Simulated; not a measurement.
# AsBO4, r2SCAN: a self-consistent calculation at fixed positions

Program: an electronic-structure code (development build), plane waves with its own PAW datasets. The cell is strained, with displaced atoms. It was generated, and needn't be a real material.

## Input

Lengths are in Å, energies in eV and positions fractional. Keys for the starting density, mixing and convergence are left out.

```yaml
crystal:
  lattice:
    - [0.049704, 4.48686, -0.0696]
    - [4.364989, 0.049704, 0.001272]
    - [2.206376, 2.321333, -3.334505]
  atoms:
    - { symbol: As, position: [0.032699, 0.979192, 0.996688] }
    - { symbol: B, position: [0.756305, 0.263812, 0.529363] }
    - { symbol: O, position: [0.380405, 0.312659, 0.725113] }
    - { symbol: O, position: [0.686873, 0.06923, 0.325548] }
    - { symbol: O, position: [0.909842, 0.004359, 0.680459] }
    - { symbol: O, position: [0.022258, 0.592442, 0.288421] }
kpoints:
  mp_grid: { grid: [5, 5, 6], shift: [0.0, 0.0, 0.0] }
magnetization:
  spin_polarized: false
scf:
  occupations: { method: fermi_dirac }
  lower_state_search: "off"
hamiltonian:
  pseudopotentials: { kind: paw }
  xc: r2scan
basis:
  ecutwfc: 500
```

## Result

- Free energy: -7293.8976 eV per cell, -1215.6496 eV per atom (its zero depends on the PAW datasets)
- Energy extrapolated to zero smearing: -7293.8976 eV per cell
- Valence electrons: 42
- k-points at the start of the run: 76
- Spin: not polarised

Electrons near each atom are the smooth valence density's integral over a sphere (radii in Å: As 1.40, B 1.15, O 0.95). The spheres may overlap, only waves up to 11 Å⁻¹ are summed, and the values aren't ionic charges.

| Atom | Electrons |
|---|---|
| As 1 | 17.51 |
| B 2 | 5.03 |
| O 3 | 6.07 |
| O 4 | 5.84 |
| O 5 | 5.95 |
| O 6 | 6.19 |

Long-wave Fourier components of the smooth valence density, as its integral over the cell times exp(-iG·r), in electrons:

| h k l | d, Å | Re | Im |
|---|---|---|---|
| 1 0 1 | 3.764 | 13.3 | -8.86 |
| 1 0 0 | 3.655 | 14.2 | 2.45 |
| 0 1 0 | 3.642 | 14.0 | -4.13 |
| 0 1 1 | 3.638 | 13.5 | 6.65 |
| 0 0 1 | 3.299 | 2.98 | 0.54 |
| 1 1 1 | 3.163 | 8.92 | 0.51 |
| 1 -1 0 | 3.093 | 8.71 | -1.46 |
| 1 1 2 | 2.308 | 8.75 | -12.6 |
| 1 -1 1 | 2.282 | 8.78 | 7.64 |
| 1 1 0 | 2.259 | 7.77 | 10.5 |
| 2 0 1 | 2.242 | -1.93 | -3.30 |
| 1 -1 -1 | 2.231 | 8.00 | -15.2 |
| 0 2 1 | 2.182 | -1.90 | 0.98 |
| 1 0 2 | 2.000 | 4.25 | -1.97 |

This state isn't known to be the ground state.
